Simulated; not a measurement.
# Ag4S4C4N4, PBE: a self-consistent calculation at fixed positions

Program: an electronic-structure code (development build), plane waves with its own PAW datasets. The cell matches entry 8100412 of the Crystallography Open Database, at 0.987 times its volume per atom.

## Input

Lengths are in Å, energies in eV and positions fractional. Keys for the starting density, mixing and convergence are left out.

```yaml
crystal:
  lattice:
    - [4.376076, 3.980875, 0.0]
    - [4.376076, -3.980875, 0.0]
    - [0.534327, 0.0, -8.152313]
  atoms:
    - { symbol: Ag, position: [0.45804, 0.75408, 0.90484] }
    - { symbol: Ag, position: [0.24592, 0.54196, 0.59516] }
    - { symbol: Ag, position: [0.54196, 0.24592, 0.09516] }
    - { symbol: Ag, position: [0.75408, 0.45804, 0.40484] }
    - { symbol: S, position: [0.70259, 0.76679, 0.193] }
    - { symbol: S, position: [0.23321, 0.29741, 0.307] }
    - { symbol: S, position: [0.29741, 0.23321, 0.807] }
    - { symbol: S, position: [0.76679, 0.70259, 0.693] }
    - { symbol: C, position: [0.9577, 0.7517, 0.1064] }
    - { symbol: C, position: [0.2483, 0.0423, 0.3936] }
    - { symbol: C, position: [0.0423, 0.2483, 0.8936] }
    - { symbol: C, position: [0.7517, 0.9577, 0.6064] }
    - { symbol: "N", position: [0.1411, 0.7397, 0.0439] }
    - { symbol: "N", position: [0.2603, 0.8589, 0.4561] }
    - { symbol: "N", position: [0.8589, 0.2603, 0.9561] }
    - { symbol: "N", position: [0.7397, 0.1411, 0.5439] }
kpoints:
  mp_grid: { grid: [3, 3, 3], shift: [0.5, 0.5, 0.0] }
magnetization:
  spin_polarized: false
scf:
  occupations: { method: fermi_dirac }
  lower_state_search: "off"
hamiltonian:
  pseudopotentials: { kind: paw }
  xc: pbe
basis:
  ecutwfc: 420
```

## Result

- Free energy: -36505.9600 eV per cell, -2281.6225 eV per atom (its zero depends on the PAW datasets)
- Energy extrapolated to zero smearing: -36505.9600 eV per cell
- Valence electrons: 136
- k-points at the start of the run: 10
- Spin: not polarised

Electrons near each atom are the smooth valence density's integral over a sphere (radii in Å: Ag 1.40, S 1.32, C 1.06, N 1.02). The spheres may overlap, only waves up to 11 Å⁻¹ are summed, and the values aren't ionic charges.

| Atom | Electrons |
|---|---|
| Ag 1 | 18.00 |
| Ag 2 | 18.00 |
| Ag 3 | 18.00 |
| Ag 4 | 18.00 |
| S 5 | 5.71 |
| S 6 | 5.71 |
| S 7 | 5.71 |
| S 8 | 5.71 |
| C 9 | 4.86 |
| C 10 | 4.86 |
| C 11 | 4.86 |
| C 12 | 4.86 |
| N 13 | 5.31 |
| N 14 | 5.31 |
| N 15 | 5.31 |
| N 16 | 5.31 |

Long-wave Fourier components of the smooth valence density, as its integral over the cell times exp(-iG·r), in electrons:

| h k l | d, Å | Re | Im |
|---|---|---|---|
| 0 1 0 | 5.884 | -21.7 | 0.00 |
| 1 0 0 | 5.884 | -21.7 | 0.00 |
| 0 1 1 | 4.874 | 1.47 | 0.00 |
| 1 0 1 | 4.874 | -1.47 | 0.00 |
| 0 1 -1 | 4.674 | 32.0 | 0.00 |
| 1 0 -1 | 4.674 | -32.0 | 0.00 |
| 1 1 0 | 4.367 | 7.98 | 0.00 |
| 0 0 2 | 4.076 | 27.0 | 0.00 |
| 1 -1 0 | 3.981 | -13.2 | 0.00 |
| 1 -1 1 | 3.577 | -34.2 | 0.00 |
| 1 -1 -1 | 3.577 | 34.2 | 0.00 |
| 0 1 2 | 3.422 | -7.82 | 0.00 |
| 1 0 2 | 3.422 | -7.82 | 0.00 |
| 0 1 -2 | 3.284 | 0.20 | 0.00 |

This state isn't known to be the ground state.
